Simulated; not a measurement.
# La2Se4Sc2O2, r2SCAN: a self-consistent calculation at fixed positions

Program: an electronic-structure code (development build), plane waves with its own PAW datasets. The cell is a known structure type with other elements put in, then strained and with its atoms displaced. It was generated, and needn't be a real material.

## Input

Lengths are in Å, energies in eV and positions fractional. Keys for the starting density, mixing and convergence are left out.

```yaml
crystal:
  lattice:
    - [0.02533, 3.989491, 0.023234]
    - [6.012258, -1.956572, -0.043779]
    - [0.075379, -0.050259, -8.540319]
  atoms:
    - { symbol: La, position: [0.232834, 0.477599, 0.801741] }
    - { symbol: La, position: [0.793816, 0.559307, 0.208576] }
    - { symbol: Se, position: [0.922448, 0.88619, 0.794951] }
    - { symbol: Se, position: [0.057974, 0.101664, 0.194737] }
    - { symbol: Se, position: [0.642566, 0.274882, 0.535609] }
    - { symbol: Se, position: [0.357141, 0.712744, 0.462751] }
    - { symbol: Sc, position: [0.489625, 0.987899, 0.986303] }
    - { symbol: Sc, position: [0.981305, 0.979674, 0.495414] }
    - { symbol: O, position: [0.66171, 0.329695, 0.931289] }
    - { symbol: O, position: [0.354273, 0.671812, 0.056442] }
kpoints:
  mp_grid: { grid: [5, 3, 2], shift: [0.0, 0.5, 0.5] }
magnetization:
  spin_polarized: false
scf:
  occupations: { method: fermi_dirac }
  lower_state_search: "off"
hamiltonian:
  pseudopotentials: { kind: paw }
  xc: r2scan
basis:
  ecutwfc: 500
```

## Result

- Free energy: -39881.8413 eV per cell, -3988.1841 eV per atom (its zero depends on the PAW datasets)
- Energy extrapolated to zero smearing: -39881.8405 eV per cell
- Valence electrons: 120
- k-points at the start of the run: 15
- Spin: not polarised

Electrons near each atom are the smooth valence density's integral over a sphere (radii in Å: La 1.40, Se 1.40, Sc 1.40, O 0.95). The spheres may overlap, only waves up to 11 Å⁻¹ are summed, and the values aren't ionic charges.

| Atom | Electrons |
|---|---|
| La 1 | 8.15 |
| La 2 | 8.10 |
| Se 3 | 15.29 |
| Se 4 | 15.20 |
| Se 5 | 15.16 |
| Se 6 | 15.26 |
| Sc 7 | 9.79 |
| Sc 8 | 9.66 |
| O 9 | 5.69 |
| O 10 | 5.74 |

Long-wave Fourier components of the smooth valence density, as its integral over the cell times exp(-iG·r), in electrons:

| h k l | d, Å | Re | Im |
|---|---|---|---|
| 0 0 1 | 8.539 | -4.05 | 0.97 |
| 0 1 0 | 6.024 | 14.2 | 4.28 |
| 0 1 1 | 4.956 | -0.06 | -0.15 |
| 0 1 -1 | 4.890 | 6.11 | 0.25 |
| 0 0 2 | 4.270 | 15.3 | 1.98 |
| 1 0 0 | 3.801 | 3.28 | 1.93 |
| 1 -1 0 | 3.772 | 4.05 | 1.40 |
| 0 1 2 | 3.507 | -12.6 | -1.74 |
| 1 0 -1 | 3.482 | 10.2 | 0.56 |
| 1 -1 -1 | 3.471 | 0.60 | 1.70 |
| 1 0 1 | 3.464 | -4.74 | -3.29 |
| 0 1 -2 | 3.460 | 11.0 | 0.61 |
| 1 -1 1 | 3.431 | 8.08 | -0.56 |
| 0 2 0 | 3.012 | -1.42 | -0.19 |

This state isn't known to be the ground state.
